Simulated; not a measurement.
# Mo2Se4, PBEsol with spin-orbit coupling: a self-consistent calculation at fixed positions

Program: an electronic-structure code (development build), plane waves with its own PAW datasets. The cell is a known structure type with other elements put in, then strained and with its atoms displaced. It was generated, and needn't be a real material.

## Input

Lengths are in Å, energies in eV and positions fractional. Keys for the starting density, mixing and convergence are left out.

```yaml
crystal:
  lattice:
    - [1.65134, 2.881042, -0.00476]
    - [-1.643991, 2.8768, -0.008691]
    - [0.015598, -0.030817, 13.133374]
  atoms:
    - { symbol: Mo, position: [0.360495, 0.318868, 0.250024], spin: 2, spin_axis: [0.00119, -0.00235, 1.0] }
    - { symbol: Mo, position: [0.673538, 0.637269, 0.759523], spin: 2, spin_axis: [0.00119, -0.00235, 1.0] }
    - { symbol: Se, position: [0.385633, 0.386588, 0.604386] }
    - { symbol: Se, position: [0.580114, 0.729174, 0.117553] }
    - { symbol: Se, position: [0.334174, 0.343251, 0.854196] }
    - { symbol: Se, position: [0.624573, 0.656429, 0.381348] }
kpoints:
  mp_grid: { grid: [6, 6, 2], shift: [0.5, 0.5, 0.0] }
magnetization:
  noncollinear: true
  spin_orbit: true
scf:
  occupations: { method: fermi_dirac }
hamiltonian:
  pseudopotentials: { kind: paw_fr }
  xc: pbesol
basis:
  ecutwfc: 420
```

## Result

- Free energy: -31496.0511 eV per cell, -5249.3418 eV per atom (its zero depends on the PAW datasets)
- Energy extrapolated to zero smearing: -31496.0226 eV per cell
- Valence electrons: 92
- k-points at the start of the run: 72
- Spin: spinor wavefunctions, with every site's spin moment under 0.01 μB

Electrons near each atom are the smooth valence density's integral over a sphere (radii in Å: Mo 1.40, Se 1.40). The spheres may overlap, only waves up to 11 Å⁻¹ are summed, and the values aren't ionic charges.

| Atom | Electrons |
|---|---|
| Mo 1 | 12.69 |
| Mo 2 | 13.10 |
| Se 3 | 14.85 |
| Se 4 | 15.08 |
| Se 5 | 15.73 |
| Se 6 | 15.09 |

Long-wave Fourier components of the smooth valence density, as its integral over the cell times exp(-iG·r), in electrons:

| h k l | d, Å | Re | Im |
|---|---|---|---|
| 0 0 1 | 13.133 | -1.99 | 0.78 |
| 0 0 2 | 6.567 | -21.7 | 1.46 |
| 0 0 3 | 4.378 | -8.66 | -3.51 |
| 0 0 4 | 3.283 | -25.9 | -13.7 |
| 1 1 0 | 2.879 | -15.0 | -0.48 |
| 1 0 0 | 2.863 | -38.0 | -2.61 |
| 0 1 0 | 2.857 | -28.8 | 2.47 |
| 1 1 -1 | 2.815 | 8.59 | -4.09 |
| 1 1 1 | 2.809 | -19.4 | -0.98 |
| 1 0 -1 | 2.798 | -6.39 | -4.77 |
| 1 0 1 | 2.797 | 9.25 | 2.09 |
| 0 1 -1 | 2.794 | -6.29 | 7.89 |
| 0 1 1 | 2.789 | 17.5 | -4.50 |
| 1 1 -2 | 2.641 | 4.09 | 2.92 |

This state isn't known to be the ground state.
